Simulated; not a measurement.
# P4S4Ho4, PBE: a self-consistent calculation at fixed positions

Program: an electronic-structure code (development build), plane waves with its own PAW datasets. The cell is a known structure type with other elements put in, at an estimated volume. It was generated, and needn't be a real material.

## Input

Lengths are in Å, energies in eV and positions fractional. Keys for the starting density, mixing and convergence are left out.

```yaml
crystal:
  lattice:
    - [3.99316617, 3.99316617, 0.0]
    - [3.99316617, -3.99316617, 0.0]
    - [0.0, 0.0, 6.94985116]
  atoms:
    - { symbol: P, position: [0.0, 0.75, 0.0], spin: 0.0 }
    - { symbol: P, position: [0.5, 0.25, 0.0], spin: 0.0 }
    - { symbol: P, position: [0.0, 0.25, 0.0], spin: 0.0 }
    - { symbol: P, position: [0.5, 0.75, 0.0], spin: 0.0 }
    - { symbol: S, position: [0.25, 0.0, 0.648], spin: 0.0 }
    - { symbol: S, position: [0.75, 0.5, 0.648], spin: 0.0 }
    - { symbol: S, position: [0.25, 0.5, 0.352], spin: 0.0 }
    - { symbol: S, position: [0.75, 0.0, 0.352], spin: 0.0 }
    - { symbol: Ho, position: [0.25, 0.0, 0.2316], spin: 4.0 }
    - { symbol: Ho, position: [0.75, 0.5, 0.2316], spin: 4.0 }
    - { symbol: Ho, position: [0.25, 0.5, 0.7684], spin: 4.0 }
    - { symbol: Ho, position: [0.75, 0.0, 0.7684], spin: 4.0 }
kpoints:
  mp_grid: { grid: [3, 3, 3], shift: [0.5, 0.5, 0.0] }
magnetization:
  spin_polarized: true
scf:
  occupations: { method: fermi_dirac, width: 0.0455 }
hamiltonian:
  pseudopotentials: { kind: paw }
  xc: pbe
basis:
  ecutwfc: 420
```

## Result

- Free energy: -51917.3136 eV per cell, -4326.4428 eV per atom (its zero depends on the PAW datasets)
- Energy extrapolated to zero smearing: -51917.2940 eV per cell
- Valence electrons: 128
- k-points at the start of the run: 14 (the crystal's symmetry wasn't imposed)
- Spin: collinear
- Total spin moment of the cell: about 15.5 μB

Electrons near each atom are the smooth valence density's integral over a sphere (radii in Å: P 1.39, S 1.32, Ho 1.40). The spheres may overlap, only waves up to 11 Å⁻¹ are summed, and the values aren't ionic charges. The spin moments are the program's own, from other spheres that don't overlap.

| Atom | Electrons | Spin moment, μB |
|---|---|---|
| P 1 | 4.74 | 0.02 |
| P 2 | 4.74 | 0.02 |
| P 3 | 4.74 | 0.02 |
| P 4 | 4.74 | 0.02 |
| S 5 | 5.25 | 0.00 |
| S 6 | 5.25 | 0.00 |
| S 7 | 5.25 | 0.00 |
| S 8 | 5.25 | 0.00 |
| Ho 9 | 19.12 | 3.78 |
| Ho 10 | 19.12 | 3.78 |
| Ho 11 | 19.12 | 3.78 |
| Ho 12 | 19.12 | 3.78 |

Long-wave Fourier components of the smooth valence density, as its integral over the cell times exp(-iG·r), in electrons:

| h k l | d, Å | Re | Im |
|---|---|---|---|
| 0 0 1 | 6.950 | 13.0 | 0.00 |
| 0 0 2 | 3.475 | -51.9 | 0.00 |
| 1 -1 1 | 3.462 | -48.1 | -0.01 |
| 1 -1 -1 | 3.462 | 48.1 | 0.01 |
| 1 1 1 | 3.462 | -48.1 | 0.00 |
| 1 1 -1 | 3.462 | 48.1 | 0.00 |
| 0 2 0 | 2.824 | 54.6 | -0.02 |
| 2 0 0 | 2.824 | -54.6 | -0.02 |
| 1 -1 2 | 2.621 | -19.1 | -0.03 |
| 1 -1 -2 | 2.621 | 19.1 | 0.03 |
| 1 1 2 | 2.621 | -19.1 | 0.00 |
| 1 1 -2 | 2.621 | 19.1 | 0.00 |
| 0 2 1 | 2.616 | -4.14 | -0.01 |
| 0 2 -1 | 2.616 | -4.14 | -0.01 |

This state isn't known to be the ground state. An open f shell has many self-consistent states, and a run often ends in a higher one.
